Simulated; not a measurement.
# Ge2YCo2, PBE: a self-consistent calculation at fixed positions

Program: an electronic-structure code (development build), plane waves with its own PAW datasets. The cell is a known structure type with other elements put in, then strained and with its atoms displaced. It was generated, and needn't be a real material.

## Input

Lengths are in Å, energies in eV and positions fractional. Keys for the starting density, mixing and convergence are left out.

```yaml
crystal:
  lattice:
    - [-0.036716, 4.075433, -0.062908]
    - [4.102326, -0.036716, -0.042523]
    - [2.0876, 2.100422, -5.290648]
  atoms:
    - { symbol: Ge, position: [0.37285, 0.322399, 0.17716] }
    - { symbol: Ge, position: [0.556539, 0.601953, 0.7562] }
    - { symbol: "Y", position: [0.00587, 0.025481, 0.039656] }
    - { symbol: Co, position: [0.716769, 0.268848, 0.492711] }
    - { symbol: Co, position: [0.179648, 0.770945, 0.511976] }
kpoints:
  mp_grid: { grid: [5, 5, 4], shift: [0.0, 0.0, 0.5] }
magnetization:
  spin_polarized: false
scf:
  occupations: { method: fermi_dirac }
  lower_state_search: "off"
hamiltonian:
  pseudopotentials: { kind: paw }
  xc: pbe
basis:
  ecutwfc: 420
```

## Result

- Free energy: -22691.0145 eV per cell, -4538.2029 eV per atom (its zero depends on the PAW datasets)
- Energy extrapolated to zero smearing: -22690.9324 eV per cell
- Valence electrons: 73
- k-points at the start of the run: 50
- Spin: not polarised

Electrons near each atom are the smooth valence density's integral over a sphere (radii in Å: Ge 1.40, Y 1.40, Co 1.39). The spheres may overlap, only waves up to 11 Å⁻¹ are summed, and the values aren't ionic charges.

| Atom | Electrons |
|---|---|
| Ge 1 | 13.42 |
| Ge 2 | 13.37 |
| Y 3 | 9.01 |
| Co 4 | 16.47 |
| Co 5 | 16.57 |

Long-wave Fourier components of the smooth valence density, as its integral over the cell times exp(-iG·r), in electrons:

| h k l | d, Å | Re | Im |
|---|---|---|---|
| 0 0 1 | 5.235 | -16.7 | -0.36 |
| 0 1 1 | 3.846 | -13.6 | -11.0 |
| 1 0 1 | 3.837 | -9.70 | -9.12 |
| 0 1 0 | 3.791 | -6.77 | -4.41 |
| 1 0 0 | 3.757 | -8.06 | -3.26 |
| 1 -1 0 | 2.917 | 1.06 | -10.4 |
| 1 1 1 | 2.864 | -5.14 | 4.92 |
| 1 0 2 | 2.692 | 10.7 | 2.76 |
| 0 1 2 | 2.686 | 9.29 | -1.14 |
| 0 1 -1 | 2.631 | 16.2 | 0.54 |
| 0 0 2 | 2.618 | 12.6 | -9.22 |
| 1 0 -1 | 2.610 | 6.11 | -0.39 |
| 1 -1 1 | 2.556 | 24.1 | 8.99 |
| 1 1 2 | 2.552 | 30.0 | 6.24 |

This state isn't known to be the ground state.
